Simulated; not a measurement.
# Ge2CaMg2Br, a composed functional: a self-consistent calculation at fixed positions

Program: an electronic-structure code (development build), plane waves with its own PAW datasets. The cell is a crystal's, with a point defect. It was generated, and needn't be a real material.

## Input

Lengths are in Å, energies in eV and positions fractional. Keys for the starting density, mixing and convergence are left out.

```yaml
crystal:
  lattice:
    - [0.002606, 4.559344, -0.004829]
    - [4.565693, 0.002606, -0.005412]
    - [2.291124, 2.287197, -5.874722]
  atoms:
    - { symbol: Ge, position: [0.348627, 0.376142, 0.199763] }
    - { symbol: Ge, position: [0.627881, 0.580613, 0.753401] }
    - { symbol: Ca, position: [0.032728, 0.015636, 0.954651] }
    - { symbol: Mg, position: [0.792334, 0.271235, 0.50133] }
    - { symbol: Mg, position: [0.277074, 0.715069, 0.506315] }
    - { symbol: Br, position: [0.960691, 0.530937, 0.908814] }
kpoints:
  mp_grid: { grid: [4, 4, 3], shift: [0.0, 0.5, 0.5] }
magnetization:
  spin_polarized: false
scf:
  occupations: { method: fermi_dirac }
  lower_state_search: "off"
hamiltonian:
  pseudopotentials: { kind: paw }
  xc: { exchange: r2scan, correlation: pbe }
basis:
  ecutwfc: 500
```

## Result

- Free energy: -17068.1902 eV per cell, -2844.6984 eV per atom (its zero depends on the PAW datasets)
- Energy extrapolated to zero smearing: -17068.1557 eV per cell
- Valence electrons: 65
- k-points at the start of the run: 24
- Spin: not polarised

Electrons near each atom are the smooth valence density's integral over a sphere (radii in Å: Ge 1.40, Ca 1.40, Mg 1.40, Br 1.40). The spheres may overlap, only waves up to 11 Å⁻¹ are summed, and the values aren't ionic charges.

| Atom | Electrons |
|---|---|
| Ge 1 | 12.98 |
| Ge 2 | 13.56 |
| Ca 3 | 8.83 |
| Mg 4 | 9.06 |
| Mg 5 | 9.04 |
| Br 6 | 6.90 |

Long-wave Fourier components of the smooth valence density, as its integral over the cell times exp(-iG·r), in electrons:

| h k l | d, Å | Re | Im |
|---|---|---|---|
| 0 0 1 | 5.870 | -1.09 | 6.23 |
| 0 1 1 | 4.259 | -10.4 | -4.83 |
| 1 0 1 | 4.253 | -9.78 | -0.51 |
| 0 1 0 | 4.252 | -18.3 | -2.56 |
| 1 0 0 | 4.247 | -2.58 | -1.74 |
| 1 1 1 | 3.228 | 8.13 | 7.85 |
| 1 -1 0 | 3.224 | 8.58 | 0.54 |
| 0 1 2 | 2.975 | 11.2 | 4.77 |
| 1 0 2 | 2.973 | 12.5 | 7.23 |
| 0 1 -1 | 2.968 | 14.7 | 0.02 |
| 1 0 -1 | 2.966 | 19.3 | -4.32 |
| 0 0 2 | 2.935 | 2.35 | -0.46 |
| 1 1 2 | 2.832 | 21.9 | -1.36 |
| 1 -1 -1 | 2.826 | 14.4 | -4.67 |

This state isn't known to be the ground state.
